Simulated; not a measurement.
# RbF8AuSe2, r2SCAN: a self-consistent calculation at fixed positions

Program: an electronic-structure code (development build), plane waves with its own PAW datasets. The cell is a known structure type with other elements put in, then strained and with its atoms displaced. It was generated, and needn't be a real material.

## Input

Lengths are in Å, energies in eV and positions fractional. Keys for the starting density, mixing and convergence are left out.

```yaml
crystal:
  lattice:
    - [-0.055866, 5.318631, -0.007944]
    - [5.604338, -2.716964, -0.04151]
    - [3.460459, -0.025136, -6.742379]
  atoms:
    - { symbol: Rb, position: [0.495628, 0.032959, 0.479132] }
    - { symbol: F, position: [0.679381, 0.348027, 0.059315] }
    - { symbol: F, position: [0.336175, 0.609413, 0.953654] }
    - { symbol: Au, position: [0.010806, 0.97341, 0.02916] }
    - { symbol: F, position: [0.385849, 0.251635, 0.824603] }
    - { symbol: F, position: [0.144868, 0.725467, 0.235575] }
    - { symbol: F, position: [0.650193, 0.757527, 0.228732] }
    - { symbol: F, position: [0.889569, 0.233702, 0.794073] }
    - { symbol: Se, position: [0.696082, 0.412546, 0.822819] }
    - { symbol: Se, position: [0.272204, 0.587377, 0.163611] }
    - { symbol: F, position: [0.89482, 0.702747, 0.694919] }
    - { symbol: F, position: [0.152599, 0.306864, 0.331163] }
kpoints:
  mp_grid: { grid: [4, 4, 3], shift: [0.5, 0.0, 0.0] }
magnetization:
  spin_polarized: false
scf:
  occupations: { method: fermi_dirac, width: 0.1266 }
  lower_state_search: "off"
hamiltonian:
  pseudopotentials: { kind: paw }
  xc: r2scan
basis:
  ecutwfc: 500
```

## Result

- Free energy: -33851.1582 eV per cell, -2820.9299 eV per atom (its zero depends on the PAW datasets)
- Energy extrapolated to zero smearing: -33851.0473 eV per cell
- Valence electrons: 116
- k-points at the start of the run: 24
- Spin: not polarised

Electrons near each atom are the smooth valence density's integral over a sphere (radii in Å: Rb 1.40, F 0.96, Au 1.40, Se 1.40). The spheres may overlap, only waves up to 11 Å⁻¹ are summed, and the values aren't ionic charges.

| Atom | Electrons |
|---|---|
| Rb 1 | 7.43 |
| F 2 | 6.86 |
| F 3 | 6.98 |
| Au 4 | 18.20 |
| F 5 | 7.13 |
| F 6 | 7.06 |
| F 7 | 6.81 |
| F 8 | 6.78 |
| Se 9 | 19.84 |
| Se 10 | 19.81 |
| F 11 | 7.11 |
| F 12 | 7.07 |

Long-wave Fourier components of the smooth valence density, as its integral over the cell times exp(-iG·r), in electrons:

| h k l | d, Å | Re | Im |
|---|---|---|---|
| 0 0 1 | 6.714 | 36.9 | -4.55 |
| 0 1 1 | 5.330 | 15.0 | -1.55 |
| 0 1 0 | 4.940 | -13.8 | 0.37 |
| 1 -1 0 | 4.722 | 2.84 | -4.09 |
| 1 0 0 | 4.644 | 6.06 | -2.64 |
| 1 -1 -1 | 4.334 | -15.4 | -2.30 |
| 1 0 1 | 4.288 | -18.3 | -3.59 |
| 0 1 2 | 3.682 | 49.4 | -5.71 |
| 1 -1 1 | 3.517 | 33.4 | -0.65 |
| 1 0 -1 | 3.477 | 30.1 | 0.85 |
| 0 0 2 | 3.357 | -13.5 | 0.95 |
| 0 1 -1 | 3.312 | -27.1 | 2.70 |
| 1 -2 -1 | 3.076 | 47.3 | 1.43 |
| 1 -1 -2 | 3.072 | 1.26 | -2.14 |

This state isn't known to be the ground state.
